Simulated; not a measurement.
# P2Cu2Th, PBE +U with spin-orbit coupling: a self-consistent calculation at fixed positions

Program: an electronic-structure code (development build), plane waves with its own PAW datasets. The cell is strained, with displaced atoms. It was generated, and needn't be a real material.

## Input

Lengths are in Å, energies in eV and positions fractional. Keys for the starting density, mixing and convergence are left out.

```yaml
crystal:
  lattice:
    - [2.012344, 3.477414, 0.00609]
    - [-2.010934, 3.476599, 0.004052]
    - [0.003273, 0.009404, 6.450049]
  atoms:
    - { symbol: P, position: [0.321743, 0.346848, 0.264722] }
    - { symbol: P, position: [0.64626, 0.68285, 0.736427] }
    - { symbol: Cu, position: [0.33439, 0.333231, 0.634806] }
    - { symbol: Cu, position: [0.655906, 0.676668, 0.360534] }
    - { symbol: Th, position: [0.000594, 0.001035, 0.986042] }
kpoints:
  mp_grid: { grid: [5, 5, 3], shift: [0.0, 0.0, 0.5] }
magnetization:
  noncollinear: true
  spin_orbit: true
scf:
  occupations: { method: fermi_dirac, width: 0.0453 }
hamiltonian:
  pseudopotentials: { kind: paw_fr }
  xc: pbe
  hubbard:
    projectors: all-electron-ortho-atomic
    sites: [{ species: Th, l: f, u_eff: 1.98 }]
    double_counting: amf
basis:
  ecutwfc: 420
```

## Result

- Free energy: -28073.2362 eV per cell, -5614.6472 eV per atom (its zero depends on the PAW datasets)
- Energy extrapolated to zero smearing: -28073.2361 eV per cell
- Valence electrons: 60
- k-points at the start of the run: 38
- Spin: spinor wavefunctions, with every site's spin moment under 0.01 μB

Electrons near each atom are the smooth valence density's integral over a sphere (radii in Å: P 1.39, Cu 1.40, Th 1.40). The spheres may overlap, only waves up to 11 Å⁻¹ are summed, and the values aren't ionic charges.

| Atom | Electrons |
|---|---|
| P 1 | 4.76 |
| P 2 | 4.85 |
| Cu 3 | 18.68 |
| Cu 4 | 18.64 |
| Th 5 | 8.58 |

Eigenvalues of the Hubbard occupation matrices (spin and orbital together):

- Th 5 5f: 0.02 0.02 0.03 0.03 0.04 0.04 0.04 0.04 0.07 0.07 0.08 0.08 0.08 0.08

Long-wave Fourier components of the smooth valence density, as its integral over the cell times exp(-iG·r), in electrons:

| h k l | d, Å | Re | Im |
|---|---|---|---|
| 0 0 1 | 6.450 | -14.8 | 0.45 |
| 1 0 0 | 3.483 | -13.9 | -0.79 |
| 0 1 0 | 3.482 | -11.9 | 0.66 |
| 1 1 0 | 3.477 | -12.6 | -0.06 |
| 0 0 2 | 3.225 | -4.39 | 0.70 |
| 1 0 1 | 3.068 | 29.9 | 1.33 |
| 0 1 1 | 3.065 | 29.5 | 0.18 |
| 1 1 1 | 3.064 | -2.52 | 0.18 |
| 0 1 -1 | 3.063 | -3.28 | -0.19 |
| 1 0 -1 | 3.062 | -1.46 | -0.15 |
| 1 1 -1 | 3.057 | 29.6 | -0.87 |
| 1 0 2 | 2.369 | -16.1 | -0.68 |
| 1 1 2 | 2.368 | 26.7 | 1.06 |
| 0 1 2 | 2.367 | -17.3 | 0.27 |

This state isn't known to be the ground state.
